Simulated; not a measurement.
# O4AsGe, PBE0: a self-consistent calculation at fixed positions

Program: an electronic-structure code (development build), plane waves with its own PAW datasets. The cell is a known structure type with other elements put in, at an estimated volume. It was generated, and needn't be a real material.

## Input

Lengths are in Å, energies in eV and positions fractional. Keys for the starting density, mixing and convergence are left out.

```yaml
crystal:
  lattice:
    - [0.0, 4.799834, 0.0]
    - [4.799834, 0.0, 0.0]
    - [2.399917, 2.399917, -3.661806]
  atoms:
    - { symbol: O, position: [0.40589, 0.29022, 0.73524] }
    - { symbol: O, position: [0.70978, 0.14113, 0.26476] }
    - { symbol: O, position: [0.85887, 0.97454, 0.73524] }
    - { symbol: O, position: [0.02546, 0.59411, 0.26476] }
    - { symbol: As, position: [0.0, 0.0, 0.0] }
    - { symbol: Ge, position: [0.75, 0.25, 0.5] }
kpoints:
  mp_grid: { grid: [3, 3, 3], shift: [0, 0, 0] }
magnetization:
  spin_polarized: false
scf:
  occupations: { method: fermi_dirac }
hamiltonian:
  pseudopotentials: { kind: paw }
  xc: pbe0
basis:
  ecutwfc: 420
```

## Result

The hybrid ran on the mesh above. Its free energy and density were then corrected to a 5×5×5 mesh, by adding the change that a PBE run showed between the two meshes.

- Free energy: -11415.7177 eV per cell, -1902.6196 eV per atom (its zero depends on the PAW datasets)
- Valence electrons: 53
- k-points at the start of the run: 6
- Spin: not polarised

Electrons near each atom are the smooth valence density's integral over a sphere (radii in Å: O 0.95, As 1.40, Ge 1.40). The spheres may overlap, only waves up to 11 Å⁻¹ are summed, and the values aren't ionic charges.

| Atom | Electrons |
|---|---|
| O 1 | 6.01 |
| O 2 | 6.01 |
| O 3 | 6.01 |
| O 4 | 6.01 |
| As 5 | 15.48 |
| Ge 6 | 17.75 |

Long-wave Fourier components of the smooth valence density, as its integral over the cell times exp(-iG·r), in electrons:

| h k l | d, Å | Re | Im |
|---|---|---|---|
| 0 1 0 | 4.014 | 14.1 | -16.1 |
| 0 1 1 | 4.014 | 14.1 | 16.1 |
| 1 0 0 | 4.014 | 14.1 | 16.1 |
| 1 0 1 | 4.014 | 14.1 | -16.1 |
| 0 0 1 | 3.662 | -1.38 | 0.00 |
| 1 1 1 | 3.394 | -1.14 | 0.00 |
| 1 -1 0 | 3.394 | -1.14 | 0.00 |
| 1 1 0 | 2.489 | 17.3 | 13.1 |
| 1 1 2 | 2.489 | 17.3 | -13.1 |
| 1 -1 1 | 2.489 | 17.3 | 13.1 |
| 1 -1 -1 | 2.489 | 17.3 | -13.1 |
| 0 2 1 | 2.400 | 6.54 | 0.00 |
| 2 0 1 | 2.400 | 6.54 | 0.00 |
| 0 1 2 | 2.176 | 5.53 | -4.92 |

This state isn't known to be the ground state.
